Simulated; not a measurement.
# CeSi2Se2C, B3LYP: a self-consistent calculation at fixed positions

Program: an electronic-structure code (development build), plane waves with its own PAW datasets. The cell is a known structure type with other elements put in, then strained and with its atoms displaced. It was generated, and needn't be a real material.

## Input

Lengths are in Å, energies in eV and positions fractional. Keys for the starting density, mixing and convergence are left out.

```yaml
crystal:
  lattice:
    - [4.410479, -0.004149, 0.002437]
    - [-0.004149, 4.430792, -0.007884]
    - [0.003211, -0.010384, 5.804462]
  atoms:
    - { symbol: Ce, position: [0.99488, 0.00131, 0.994694] }
    - { symbol: Si, position: [0.494856, 0.48262, 0.22191] }
    - { symbol: Si, position: [0.491005, 0.510033, 0.768204] }
    - { symbol: Se, position: [0.035382, 0.499644, 0.50471] }
    - { symbol: Se, position: [0.513102, 0.989413, 0.489929] }
    - { symbol: C, position: [0.98916, 0.99668, 0.505384] }
kpoints:
  mp_grid: { grid: [2, 2, 2], shift: [0, 0, 0] }
magnetization:
  spin_polarized: false
scf:
  occupations: { method: fermi_dirac }
hamiltonian:
  pseudopotentials: { kind: paw }
  xc: b3lyp
basis:
  ecutwfc: 420
```

## Result

The hybrid ran on the mesh above. Its free energy and density were then corrected to a 4×4×3 mesh, by adding the change that a BLYP run showed between the two meshes.

- Free energy: -19074.7258 eV per cell, -3179.1210 eV per atom (its zero depends on the PAW datasets)
- Valence electrons: 56
- k-points at the start of the run: 8
- Spin: not polarised

Electrons near each atom are the smooth valence density's integral over a sphere (radii in Å: Ce 1.40, Si 1.40, Se 1.40, C 1.06). The spheres may overlap, only waves up to 11 Å⁻¹ are summed, and the values aren't ionic charges.

| Atom | Electrons |
|---|---|
| Ce 1 | 9.18 |
| Si 2 | 3.19 |
| Si 3 | 3.21 |
| Se 4 | 15.14 |
| Se 5 | 15.19 |
| C 6 | 3.63 |

Long-wave Fourier components of the smooth valence density, as its integral over the cell times exp(-iG·r), in electrons:

| h k l | d, Å | Re | Im |
|---|---|---|---|
| 0 0 1 | 5.804 | -22.0 | -0.03 |
| 0 1 0 | 4.431 | 6.02 | 0.73 |
| 1 0 0 | 4.410 | 5.66 | -1.57 |
| 0 1 -1 | 3.528 | 2.69 | -0.07 |
| 0 1 1 | 3.516 | 2.23 | -1.70 |
| 1 0 1 | 3.514 | 2.86 | 2.96 |
| 1 0 -1 | 3.510 | 2.52 | 0.26 |
| 1 -1 0 | 3.129 | -12.2 | 4.48 |
| 1 1 0 | 3.123 | -12.3 | 3.08 |
| 0 0 2 | 2.902 | 25.6 | 0.71 |
| 1 -1 1 | 2.758 | 22.0 | -3.20 |
| 1 1 -1 | 2.752 | 22.2 | -3.08 |
| 1 -1 -1 | 2.750 | 22.2 | -4.30 |
| 1 1 1 | 2.748 | 22.2 | -1.89 |

This state isn't known to be the ground state.
